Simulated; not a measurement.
# BiTiF6, PBEsol with spin-orbit coupling: a self-consistent calculation at fixed positions

Program: an electronic-structure code (development build), plane waves with its own PAW datasets. The cell is a known structure type with other elements put in, at an estimated volume. It was generated, and needn't be a real material.

## Input

Lengths are in Å, energies in eV and positions fractional. Keys for the starting density, mixing and convergence are left out.

```yaml
crystal:
  lattice:
    - [2.60650528, 4.51459633, 0.0]
    - [-2.60650528, 4.51459633, 0.0]
    - [0.0, -3.00972826, 4.6693661]
  atoms:
    - { symbol: Bi, position: [0.5, 0.5, 0.5] }
    - { symbol: Ti, position: [0.0, 0.0, 0.0], spin: 1, spin_axis: [-0.92541, -0.25072, 0.28417] }
    - { symbol: F, position: [0.239, 0.619, 0.76] }
    - { symbol: F, position: [0.902, 0.239, 0.76] }
    - { symbol: F, position: [0.619, 0.902, 0.76] }
    - { symbol: F, position: [0.761, 0.381, 0.24] }
    - { symbol: F, position: [0.098, 0.761, 0.24] }
    - { symbol: F, position: [0.381, 0.098, 0.24] }
kpoints:
  mp_grid: { grid: [4, 4, 4], shift: [0.0, 0.0, 0.5] }
magnetization:
  noncollinear: true
  spin_orbit: true
scf:
  occupations: { method: fermi_dirac, width: 0.05 }
hamiltonian:
  pseudopotentials: { kind: paw_fr }
  xc: pbesol
basis:
  ecutwfc: 420
```

## Result

- Free energy: -19563.6734 eV per cell, -2445.4592 eV per atom (its zero depends on the PAW datasets)
- Energy extrapolated to zero smearing: -19563.6364 eV per cell
- Valence electrons: 69
- k-points at the start of the run: 32
- Spin: spinor wavefunctions
- Total spin moment of the cell: about (-0.9, -0.2, 0.3) μB

Electrons near each atom are the smooth valence density's integral over a sphere (radii in Å: Bi 1.40, Ti 1.40, F 0.96). The spheres may overlap, only waves up to 11 Å⁻¹ are summed, and the values aren't ionic charges. The spin moments are the program's own, under a smooth weight round each atom that overlaps its neighbours', so an atom can show some of a neighbour's spin and they needn't add up to the total.

| Atom | Electrons | Spin moment (x, y, z), μB |
|---|---|---|
| Bi 1 | 13.04 | -0.01, 0.00, 0.00 |
| Ti 2 | 11.64 | -0.74, -0.20, 0.23 |
| F 3 | 6.75 | -0.05, -0.01, 0.01 |
| F 4 | 6.75 | -0.05, -0.01, 0.01 |
| F 5 | 6.75 | -0.05, -0.01, 0.01 |
| F 6 | 6.75 | -0.05, -0.01, 0.01 |
| F 7 | 6.75 | -0.05, -0.01, 0.01 |
| F 8 | 6.75 | -0.05, -0.01, 0.01 |

Long-wave Fourier components of the smooth valence density, as its integral over the cell times exp(-iG·r), in electrons:

| h k l | d, Å | Re | Im |
|---|---|---|---|
| 0 0 1 | 4.669 | 0.77 | 0.00 |
| 0 1 0 | 4.297 | 0.41 | 0.00 |
| 1 0 0 | 4.297 | 0.41 | 0.00 |
| 1 1 -1 | 4.297 | 0.41 | 0.00 |
| 1 1 0 | 3.795 | 21.1 | 0.00 |
| 0 1 -1 | 3.795 | 21.1 | 0.00 |
| 1 0 -1 | 3.795 | 21.1 | 0.00 |
| 0 1 1 | 2.767 | 11.4 | 0.00 |
| 1 0 1 | 2.767 | 11.4 | 0.00 |
| 1 1 -2 | 2.767 | 11.4 | 0.00 |
| 1 -1 0 | 2.607 | -1.43 | 0.00 |
| 1 2 -1 | 2.607 | -1.43 | 0.00 |
| 2 1 -1 | 2.607 | -1.43 | 0.00 |
| 1 1 1 | 2.381 | -1.17 | 0.00 |

This state isn't known to be the ground state.
